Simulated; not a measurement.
# Pr4N4S8, PBE: a self-consistent calculation at fixed positions

Program: an electronic-structure code (development build), plane waves with its own PAW datasets. The cell is a known structure type with other elements put in, then strained and with its atoms displaced. It was generated, and needn't be a real material.

## Input

Lengths are in Å, energies in eV and positions fractional. Keys for the starting density, mixing and convergence are left out.

```yaml
crystal:
  lattice:
    - [6.357709, -0.163995, 0.059663]
    - [-0.180694, 7.116684, -0.111254]
    - [-0.94389, -0.078606, 6.371732]
  atoms:
    - { symbol: Pr, position: [0.796092, 0.066465, 0.198862] }
    - { symbol: Pr, position: [0.200096, 0.552011, 0.31122] }
    - { symbol: Pr, position: [0.212583, 0.931688, 0.785534] }
    - { symbol: Pr, position: [0.806092, 0.454813, 0.702632] }
    - { symbol: "N", position: [0.40826, 0.16322, 0.43689] }
    - { symbol: "N", position: [0.540749, 0.647628, 0.053965] }
    - { symbol: "N", position: [0.583301, 0.833987, 0.575844] }
    - { symbol: "N", position: [0.389878, 0.34561, 0.950681] }
    - { symbol: S, position: [0.442152, 0.64267, 0.713265] }
    - { symbol: S, position: [0.625309, 0.124246, 0.805724] }
    - { symbol: S, position: [0.618032, 0.3922, 0.28416] }
    - { symbol: S, position: [0.441965, 0.865689, 0.202407] }
    - { symbol: S, position: [0.095152, 0.234289, 0.48864] }
    - { symbol: S, position: [0.902245, 0.714577, 0.046076] }
    - { symbol: S, position: [0.895494, 0.761629, 0.472419] }
    - { symbol: S, position: [0.080616, 0.268863, 0.014142] }
kpoints:
  mp_grid: { grid: [3, 3, 3], shift: [0.0, 0.5, 0.0] }
magnetization:
  spin_polarized: false
scf:
  occupations: { method: fermi_dirac }
  lower_state_search: "off"
hamiltonian:
  pseudopotentials: { kind: paw }
  xc: pbe
basis:
  ecutwfc: 420
```

## Result

- Free energy: -36490.9335 eV per cell, -2280.6833 eV per atom (its zero depends on the PAW datasets)
- Energy extrapolated to zero smearing: -36490.2058 eV per cell
- Valence electrons: 120
- k-points at the start of the run: 14
- Spin: not polarised

Electrons near each atom are the smooth valence density's integral over a sphere (radii in Å: Pr 1.40, N 1.02, S 1.32). The spheres may overlap, only waves up to 11 Å⁻¹ are summed, and the values aren't ionic charges.

| Atom | Electrons |
|---|---|
| Pr 1 | 10.59 |
| Pr 2 | 10.51 |
| Pr 3 | 10.40 |
| Pr 4 | 10.48 |
| N 5 | 4.33 |
| N 6 | 4.47 |
| N 7 | 4.50 |
| N 8 | 4.33 |
| S 9 | 5.50 |
| S 10 | 5.27 |
| S 11 | 5.21 |
| S 12 | 5.39 |
| S 13 | 5.40 |
| S 14 | 5.36 |
| S 15 | 5.39 |
| S 16 | 5.39 |

Long-wave Fourier components of the smooth valence density, as its integral over the cell times exp(-iG·r), in electrons:

| h k l | d, Å | Re | Im |
|---|---|---|---|
| 0 1 0 | 7.107 | -2.55 | 1.34 |
| 0 0 1 | 6.378 | -0.16 | -2.47 |
| 1 0 0 | 6.291 | -3.44 | 1.87 |
| 1 -1 0 | 4.845 | -3.35 | 3.42 |
| 1 0 -1 | 4.825 | -2.29 | 2.72 |
| 0 1 -1 | 4.822 | 4.18 | -2.34 |
| 0 1 1 | 4.675 | 0.86 | -0.06 |
| 1 1 0 | 4.587 | 0.55 | -2.86 |
| 1 0 1 | 4.198 | -0.72 | -1.29 |
| 1 -1 -1 | 4.027 | -13.9 | 3.69 |
| 1 1 -1 | 3.958 | -13.4 | 0.07 |
| 1 -1 1 | 3.709 | 20.5 | 0.76 |
| 0 2 0 | 3.554 | 1.16 | -1.37 |
| 1 1 1 | 3.527 | 24.9 | 1.21 |

This state isn't known to be the ground state.
